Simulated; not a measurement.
# LuO6RuBa2, r2SCAN: a self-consistent calculation at fixed positions

Program: an electronic-structure code (development build), plane waves with its own PAW datasets. The cell is strained, with displaced atoms. It was generated, and needn't be a real material.

## Input

Lengths are in Å, energies in eV and positions fractional. Keys for the starting density, mixing and convergence are left out.

```yaml
crystal:
  lattice:
    - [-0.071942, 4.199077, 4.246818]
    - [4.208145, -0.099901, 4.274777]
    - [4.132786, 4.151677, -0.024542]
  atoms:
    - { symbol: Lu, position: [0.990854, 0.982378, 0.00804] }
    - { symbol: O, position: [0.761572, 0.301258, 0.238272] }
    - { symbol: O, position: [0.280112, 0.689221, 0.26716] }
    - { symbol: O, position: [0.289451, 0.715675, 0.712296] }
    - { symbol: O, position: [0.721532, 0.290207, 0.736531] }
    - { symbol: O, position: [0.315855, 0.24796, 0.72755] }
    - { symbol: O, position: [0.753915, 0.71602, 0.24471] }
    - { symbol: Ru, position: [0.513601, 0.488754, 0.470336] }
    - { symbol: Ba, position: [0.24703, 0.276238, 0.215542] }
    - { symbol: Ba, position: [0.706273, 0.78358, 0.75979] }
kpoints:
  mp_grid: { grid: [4, 4, 4], shift: [0.5, 0.0, 0.0] }
magnetization:
  spin_polarized: true
  magnetic_field: 98.29
scf:
  occupations: { method: fermi_dirac }
hamiltonian:
  pseudopotentials: { kind: paw }
  xc: r2scan
basis:
  ecutwfc: 500
```

## Result

- Free energy: -35984.9105 eV per cell, -3598.4910 eV per atom (its zero depends on the PAW datasets)
- Energy extrapolated to zero smearing: -35984.9093 eV per cell
- Valence electrons: 97
- k-points at the start of the run: 32
- Spin: collinear
- Total spin moment of the cell: about 3.0 μB

Electrons near each atom are the smooth valence density's integral over a sphere (radii in Å: Lu 1.40, O 0.95, Ru 1.40, Ba 1.40). The spheres may overlap, only waves up to 11 Å⁻¹ are summed, and the values aren't ionic charges. The spin moments are the program's own, from other spheres that don't overlap.

| Atom | Electrons | Spin moment, μB |
|---|---|---|
| Lu 1 | 22.90 | 0.01 |
| O 2 | 5.80 | 0.18 |
| O 3 | 5.76 | 0.15 |
| O 4 | 5.69 | 0.11 |
| O 5 | 5.68 | 0.07 |
| O 6 | 5.72 | 0.14 |
| O 7 | 5.73 | 0.06 |
| Ru 8 | 16.25 | 1.38 |
| Ba 9 | 7.37 | 0.01 |
| Ba 10 | 7.37 | 0.01 |

Long-wave Fourier components of the smooth valence density, as its integral over the cell times exp(-iG·r), in electrons:

| h k l | d, Å | Re | Im |
|---|---|---|---|
| 0 1 0 | 4.968 | 1.06 | 1.21 |
| 1 0 0 | 4.925 | 1.72 | 2.69 |
| 0 0 1 | 4.850 | 7.76 | -3.30 |
| 1 1 1 | 4.813 | 2.92 | 0.69 |
| 1 1 0 | 4.273 | 31.3 | 3.16 |
| 1 0 1 | 4.223 | 31.9 | -2.38 |
| 0 1 1 | 4.205 | 31.4 | 7.05 |
| 1 -1 0 | 3.033 | 25.1 | -1.61 |
| 0 1 -1 | 3.022 | 24.3 | -2.85 |
| 1 2 1 | 2.998 | 24.6 | 6.15 |
| 1 0 -1 | 2.996 | 24.8 | 5.35 |
| 2 1 1 | 2.985 | 24.5 | 4.68 |
| 1 1 2 | 2.929 | 23.3 | 4.55 |
| 1 2 0 | 2.588 | 3.58 | 4.26 |

This state isn't known to be the ground state.
